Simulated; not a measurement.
# Zn4Ag2Au2, r2SCAN: a self-consistent calculation at fixed positions

Program: an electronic-structure code (development build), plane waves with its own PAW datasets. The cell is strained, with displaced atoms. It was generated, and needn't be a real material.

## Input

Lengths are in Å, energies in eV and positions fractional. Keys for the starting density, mixing and convergence are left out.

```yaml
crystal:
  lattice:
    - [-3.132427, 6.218093, 3.133077]
    - [3.096851, 0.008947, 3.079609]
    - [3.10808, 3.098014, -0.002282]
  atoms:
    - { symbol: Zn, position: [0.107549, 0.375026, 0.262193] }
    - { symbol: Zn, position: [0.601297, 0.826747, 0.271] }
    - { symbol: Zn, position: [0.351951, 0.104968, 0.746061] }
    - { symbol: Zn, position: [0.885477, 0.66511, 0.696083] }
    - { symbol: Ag, position: [0.992113, 0.983612, 0.048488] }
    - { symbol: Ag, position: [0.511193, 0.493097, 0.986671] }
    - { symbol: Au, position: [0.257736, 0.735011, 0.45804] }
    - { symbol: Au, position: [0.733847, 0.27057, 0.500415] }
kpoints:
  mp_grid: { grid: [3, 5, 5], shift: [0.5, 0.0, 0.5] }
magnetization:
  spin_polarized: false
scf:
  occupations: { method: fermi_dirac, width: 0.0404 }
  lower_state_search: "off"
hamiltonian:
  pseudopotentials: { kind: paw }
  xc: r2scan
basis:
  ecutwfc: 500
```

## Result

- Free energy: -54838.0537 eV per cell, -6854.7567 eV per atom (its zero depends on the PAW datasets)
- Energy extrapolated to zero smearing: -54838.0475 eV per cell
- Valence electrons: 124
- k-points at the start of the run: 38
- Spin: not polarised

Electrons near each atom are the smooth valence density's integral over a sphere (radii in Å: Zn 1.40, Ag 1.40, Au 1.40). The spheres may overlap, only waves up to 11 Å⁻¹ are summed, and the values aren't ionic charges.

| Atom | Electrons |
|---|---|
| Zn 1 | 11.43 |
| Zn 2 | 11.59 |
| Zn 3 | 11.47 |
| Zn 4 | 11.50 |
| Ag 5 | 18.31 |
| Ag 6 | 18.22 |
| Au 7 | 18.10 |
| Au 8 | 17.96 |

Long-wave Fourier components of the smooth valence density, as the integral over the cell of the density times exp(-iG·r), in electrons:

| h k l | d, Å | Re | Im |
|---|---|---|---|
| 1 0 0 | 7.210 | -1.13 | 0.10 |
| 0 1 1 | 3.740 | 7.57 | -1.88 |
| 1 0 1 | 3.733 | -2.46 | -5.03 |
| 0 1 0 | 3.717 | -2.78 | 4.92 |
| 2 0 0 | 3.605 | 4.80 | -1.84 |
| 0 0 1 | 3.581 | -4.08 | -6.96 |
| 1 1 1 | 3.578 | 1.53 | -5.09 |
| 1 -1 0 | 3.564 | 4.08 | -3.52 |
| 1 -1 -1 | 3.111 | 14.0 | -1.36 |
| 2 0 1 | 3.101 | 15.7 | -6.10 |
| 1 1 0 | 3.094 | 17.1 | -2.50 |
| 1 0 -1 | 2.855 | 1.23 | 2.65 |
| 2 1 1 | 2.849 | -1.98 | -5.96 |
| 2 -1 0 | 2.845 | 4.34 | 3.44 |

This state isn't known to be the ground state.
